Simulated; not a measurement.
# Ni2PrGe2, a composed functional +U: a self-consistent calculation at fixed positions

Program: an electronic-structure code (development build), plane waves with its own PAW datasets. The cell is a known structure type with other elements put in, then strained and with its atoms displaced. It was generated, and needn't be a real material.

## Input

Lengths are in Å, energies in eV and positions fractional. Keys for the starting density, mixing and convergence are left out.

```yaml
crystal:
  lattice:
    - [0.013387, 4.136746, 0.008393]
    - [4.110551, 0.013387, -0.023203]
    - [2.089244, 2.065201, -4.878769]
  atoms:
    - { symbol: Ni, position: [0.760285, 0.311917, 0.487441] }
    - { symbol: Ni, position: [0.251625, 0.682986, 0.514622] }
    - { symbol: Pr, position: [0.038832, 0.027237, 0.975981] }
    - { symbol: Ge, position: [0.417, 0.361915, 0.243807] }
    - { symbol: Ge, position: [0.605648, 0.628091, 0.757599] }
kpoints:
  mp_grid: { grid: [5, 5, 4], shift: [0.5, 0.0, 0.0] }
magnetization:
  spin_polarized: false
scf:
  occupations: { method: fermi_dirac }
hamiltonian:
  pseudopotentials: { kind: paw }
  xc: { exchange: pbe, correlation: none }
  hubbard:
    projectors: all-electron-ortho-atomic
    sites:
      - { species: Ni, l: d, u_eff: 6.01 }
      - { species: Pr, l: f, u_eff: 3.56 }
basis:
  ecutwfc: 420
```

## Result

- Free energy: -26950.9183 eV per cell, -5390.1837 eV per atom (its zero depends on the PAW datasets)
- Energy extrapolated to zero smearing: -26950.8742 eV per cell
- Valence electrons: 77
- k-points at the start of the run: 51
- Spin: not polarised

Electrons near each atom are the smooth valence density's integral over a sphere (radii in Å: Ni 1.38, Pr 1.40, Ge 1.40). The spheres may overlap, only waves up to 11 Å⁻¹ are summed, and the values aren't ionic charges.

| Atom | Electrons |
|---|---|
| Ni 1 | 18.00 |
| Ni 2 | 18.00 |
| Pr 3 | 10.45 |
| Ge 4 | 13.31 |
| Ge 5 | 13.36 |

Eigenvalues of the Hubbard occupation matrices (for one spin):

- Ni 1 3d: 0.88 0.90 0.91 0.93 0.93
- Ni 2 3d: 0.89 0.90 0.91 0.92 0.93
- Pr 3 4f: 0.01 0.01 0.01 0.01 0.01 0.02 0.98

Long-wave Fourier components of the smooth valence density, as its integral over the cell times exp(-iG·r), in electrons:

| h k l | d, Å | Re | Im |
|---|---|---|---|
| 0 0 1 | 4.871 | -22.1 | 1.58 |
| 1 0 0 | 3.813 | -10.1 | -0.54 |
| 0 1 1 | 3.802 | 0.08 | -0.52 |
| 1 0 1 | 3.802 | -3.81 | 0.20 |
| 0 1 0 | 3.772 | -19.3 | -1.91 |
| 1 1 1 | 2.925 | -1.42 | -1.52 |
| 1 -1 0 | 2.906 | -1.51 | -0.93 |
| 0 1 2 | 2.562 | 8.97 | 0.78 |
| 1 0 -1 | 2.559 | 10.2 | -2.16 |
| 1 0 2 | 2.549 | 14.2 | -0.66 |
| 0 1 -1 | 2.534 | 28.2 | -0.62 |
| 1 1 2 | 2.514 | 27.3 | -1.24 |
| 1 -1 -1 | 2.508 | 32.7 | -2.51 |
| 1 1 0 | 2.502 | 28.8 | -2.21 |

This state isn't known to be the ground state.
